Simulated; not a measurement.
# Zn2O2CaGe2, PBEsol with spin-orbit coupling: a self-consistent calculation at fixed positions

Program: an electronic-structure code (development build), plane waves with its own PAW datasets. The cell is a known structure type with other elements put in, at an estimated volume. It was generated, and needn't be a real material.

## Input

Lengths are in Å, energies in eV and positions fractional. Keys for the starting density, mixing and convergence are left out.

```yaml
crystal:
  lattice:
    - [2.624269, 4.545366, 0.0]
    - [-2.624269, 4.545366, 0.0]
    - [0.0, 0.0, 7.771485]
  atoms:
    - { symbol: Zn, position: [0.6667, 0.6666, 0.7] }
    - { symbol: Zn, position: [0.3333, 0.3334, 0.3] }
    - { symbol: O, position: [0.6667, 0.6666, 0.45] }
    - { symbol: O, position: [0.3333, 0.3334, 0.55] }
    - { symbol: Ca, position: [0.0, 0.0, 0.0] }
    - { symbol: Ge, position: [0.6667, 0.6666, 0.25] }
    - { symbol: Ge, position: [0.3333, 0.3334, 0.75] }
kpoints:
  mp_grid: { grid: [4, 4, 3], shift: [0.0, 0.0, 0.0] }
magnetization:
  noncollinear: true
  spin_orbit: true
scf:
  occupations: { method: fermi_dirac, width: 0.0107 }
hamiltonian:
  pseudopotentials: { kind: paw_fr }
  xc: pbesol
basis:
  ecutwfc: 420
```

## Result

- Free energy: -17980.3053 eV per cell, -2568.6150 eV per atom (its zero depends on the PAW datasets)
- Energy extrapolated to zero smearing: -17980.3039 eV per cell
- Valence electrons: 74
- k-points at the start of the run: 17
- Spin: spinor wavefunctions, with every site's spin moment under 0.01 μB

Electrons near each atom are the smooth valence density's integral over a sphere (radii in Å: Zn 1.40, O 0.95, Ca 1.40, Ge 1.40). The spheres may overlap, only waves up to 11 Å⁻¹ are summed, and the values aren't ionic charges.

| Atom | Electrons |
|---|---|
| Zn 1 | 11.10 |
| Zn 2 | 11.10 |
| O 3 | 5.87 |
| O 4 | 5.87 |
| Ca 5 | 8.27 |
| Ge 6 | 13.96 |
| Ge 7 | 13.96 |

Long-wave Fourier components of the smooth valence density, as its integral over the cell times exp(-iG·r), in electrons:

| h k l | d, Å | Re | Im |
|---|---|---|---|
| 0 0 1 | 7.771 | -9.13 | 0.00 |
| 0 1 0 | 4.545 | -19.8 | 0.00 |
| 1 0 0 | 4.545 | -19.8 | 0.00 |
| 1 1 0 | 4.545 | -19.8 | 0.00 |
| 0 1 1 | 3.924 | 20.2 | 0.00 |
| 0 1 -1 | 3.924 | 8.35 | 0.00 |
| 1 0 1 | 3.924 | 20.2 | 0.00 |
| 1 0 -1 | 3.924 | 8.34 | 0.00 |
| 1 1 1 | 3.924 | 8.34 | 0.00 |
| 1 1 -1 | 3.924 | 20.2 | 0.00 |
| 0 0 2 | 3.886 | -22.2 | 0.00 |
| 0 1 2 | 2.954 | 22.1 | 0.00 |
| 0 1 -2 | 2.954 | 14.3 | 0.00 |
| 1 0 2 | 2.954 | 22.1 | 0.00 |

This state isn't known to be the ground state.
